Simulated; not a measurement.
# Tl2PbGe2S2, a composed functional: a self-consistent calculation at fixed positions

Program: an electronic-structure code (development build), plane waves with its own PAW datasets. The cell is a known structure type with other elements put in, then strained and with its atoms displaced. It was generated, and needn't be a real material.

## Input

Lengths are in Å, energies in eV and positions fractional. Keys for the starting density, mixing and convergence are left out.

```yaml
crystal:
  lattice:
    - [2.024477, 3.503445, -0.003324]
    - [-2.028337, 3.505674, -0.006207]
    - [0.01038, -2.353733, 12.736218]
  atoms:
    - { symbol: Tl, position: [0.453582, 0.593202, 0.747523] }
    - { symbol: Tl, position: [0.404596, 0.45713, 0.269548] }
    - { symbol: Pb, position: [0.030767, 0.987191, 0.019535] }
    - { symbol: Ge, position: [0.816811, 0.913445, 0.614927] }
    - { symbol: Ge, position: [0.075699, 0.10022, 0.385618] }
    - { symbol: S, position: [0.291228, 0.312814, 0.881564] }
    - { symbol: S, position: [0.757773, 0.782823, 0.121154] }
kpoints:
  mp_grid: { grid: [5, 5, 2], shift: [0.0, 0.0, 0.0] }
magnetization:
  spin_polarized: false
scf:
  occupations: { method: gaussian, width: 0.0255 }
  lower_state_search: "off"
hamiltonian:
  pseudopotentials: { kind: paw }
  xc: { exchange: { b88: 0.51, slater: 0.49 }, correlation: pbe }
basis:
  ecutwfc: 420
```

## Result

- Free energy: -44523.2048 eV per cell, -6360.4578 eV per atom (its zero depends on the PAW datasets)
- Energy extrapolated to zero smearing: -44523.2034 eV per cell
- Valence electrons: 80
- k-points at the start of the run: 26
- Spin: not polarised

Electrons near each atom are the smooth valence density's integral over a sphere (radii in Å: Tl 1.40, Pb 1.40, Ge 1.40, S 1.32). The spheres may overlap, only waves up to 11 Å⁻¹ are summed, and the values aren't ionic charges.

| Atom | Electrons |
|---|---|
| Tl 1 | 11.31 |
| Tl 2 | 11.34 |
| Pb 3 | 12.11 |
| Ge 4 | 12.48 |
| Ge 5 | 12.60 |
| S 6 | 5.21 |
| S 7 | 5.40 |

Long-wave Fourier components of the smooth valence density, as its integral over the cell times exp(-iG·r), in electrons:

| h k l | d, Å | Re | Im |
|---|---|---|---|
| 0 0 1 | 12.733 | -0.54 | -1.57 |
| 0 0 2 | 6.367 | -6.29 | -0.50 |
| 0 0 3 | 4.244 | 20.5 | -4.06 |
| 0 1 0 | 3.495 | 10.9 | 2.38 |
| 1 0 0 | 3.492 | 7.04 | -3.57 |
| 1 1 -1 | 3.491 | 6.38 | 1.65 |
| 0 1 -1 | 3.454 | 5.77 | 2.56 |
| 1 0 -1 | 3.449 | 5.97 | 1.55 |
| 1 1 0 | 3.445 | 18.7 | 6.51 |
| 1 1 -2 | 3.293 | -20.1 | -9.32 |
| 0 1 1 | 3.292 | -13.4 | 0.48 |
| 1 0 1 | 3.292 | -8.70 | -10.2 |
| 0 1 -2 | 3.193 | 5.56 | 3.81 |
| 1 0 -2 | 3.187 | 2.32 | 4.32 |

This state isn't known to be the ground state.
